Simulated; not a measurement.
# Mg3NF3, a composed functional: a self-consistent calculation at fixed positions

Program: an electronic-structure code (development build), plane waves with its own PAW datasets. The cell is a slab in vacuum. It was generated, and needn't be a real material.

## Input

Lengths are in Å, energies in eV and positions fractional. Keys for the starting density, mixing and convergence are left out.

```yaml
crystal:
  lattice:
    - [4.254805, 0.0, 0.0]
    - [-0.004173, -4.242821, 0.0]
    - [0.0, 0.0, 19.19132852]
  atoms:
    - { symbol: Mg, position: [0.50649, 0.509204, 0.44497496] }
    - { symbol: Mg, position: [0.495904, 0.006003, 0.5559488] }
    - { symbol: Mg, position: [0.004266, 0.504426, 0.5561144] }
    - { symbol: "N", position: [0.508769, 0.49483, 0.55709163] }
    - { symbol: F, position: [0.012178, 0.001997, 0.55359068] }
    - { symbol: F, position: [0.990513, 0.497475, 0.44713815] }
    - { symbol: F, position: [0.498386, 0.995663, 0.44290837] }
kpoints:
  mp_grid: { grid: [4, 4, 1], shift: [0.5, 0.0, 0.0] }
magnetization:
  spin_polarized: false
scf:
  occupations: { method: fermi_dirac }
  lower_state_search: "off"
hamiltonian:
  pseudopotentials: { kind: paw }
  xc: { exchange: { b88: 0.82, rpw86: 0.18 }, correlation: pbesol }
efield:
  axis: 3
  dipole_correction: true
  amplitude: 0.127
basis:
  ecutwfc: 420
```

## Result

- Free energy: -8619.7638 eV per cell, -1231.3948 eV per atom (its zero depends on the PAW datasets)
- Energy extrapolated to zero smearing: -8619.7638 eV per cell
- Valence electrons: 56
- k-points at the start of the run: 8
- Spin: not polarised

Electrons near each atom are the smooth valence density's integral over a sphere (radii in Å: Mg 1.40, N 1.02, F 0.96). The spheres may overlap, only waves up to 11 Å⁻¹ are summed, and the values aren't ionic charges.

| Atom | Electrons |
|---|---|
| Mg 1 | 9.18 |
| Mg 2 | 9.36 |
| Mg 3 | 9.38 |
| N 4 | 4.87 |
| F 5 | 6.76 |
| F 6 | 6.73 |
| F 7 | 6.72 |

Long-wave Fourier components of the smooth valence density, as its integral over the cell times exp(-iG·r), in electrons:

| h k l | d, Å | Re | Im |
|---|---|---|---|
| 0 0 1 | 19.191 | -52.2 | 2.81 |
| 0 0 2 | 9.596 | 41.5 | -5.02 |
| 0 0 3 | 6.397 | -26.2 | 6.26 |
| 0 0 4 | 4.798 | 8.88 | -6.46 |
| 1 0 0 | 4.255 | -6.20 | -0.01 |
| 0 1 0 | 4.243 | -6.16 | 0.23 |
| 1 0 1 | 4.154 | 6.12 | 3.20 |
| 1 0 -1 | 4.154 | 5.26 | -3.18 |
| 0 1 1 | 4.143 | 6.05 | 2.63 |
| 0 1 -1 | 4.143 | 5.48 | -3.06 |
| 1 0 2 | 3.890 | -5.08 | -5.98 |
| 1 0 -2 | 3.890 | -3.49 | 5.96 |
| 0 1 2 | 3.880 | -5.19 | -5.25 |
| 0 1 -2 | 3.880 | -4.13 | 5.60 |

This state isn't known to be the ground state.
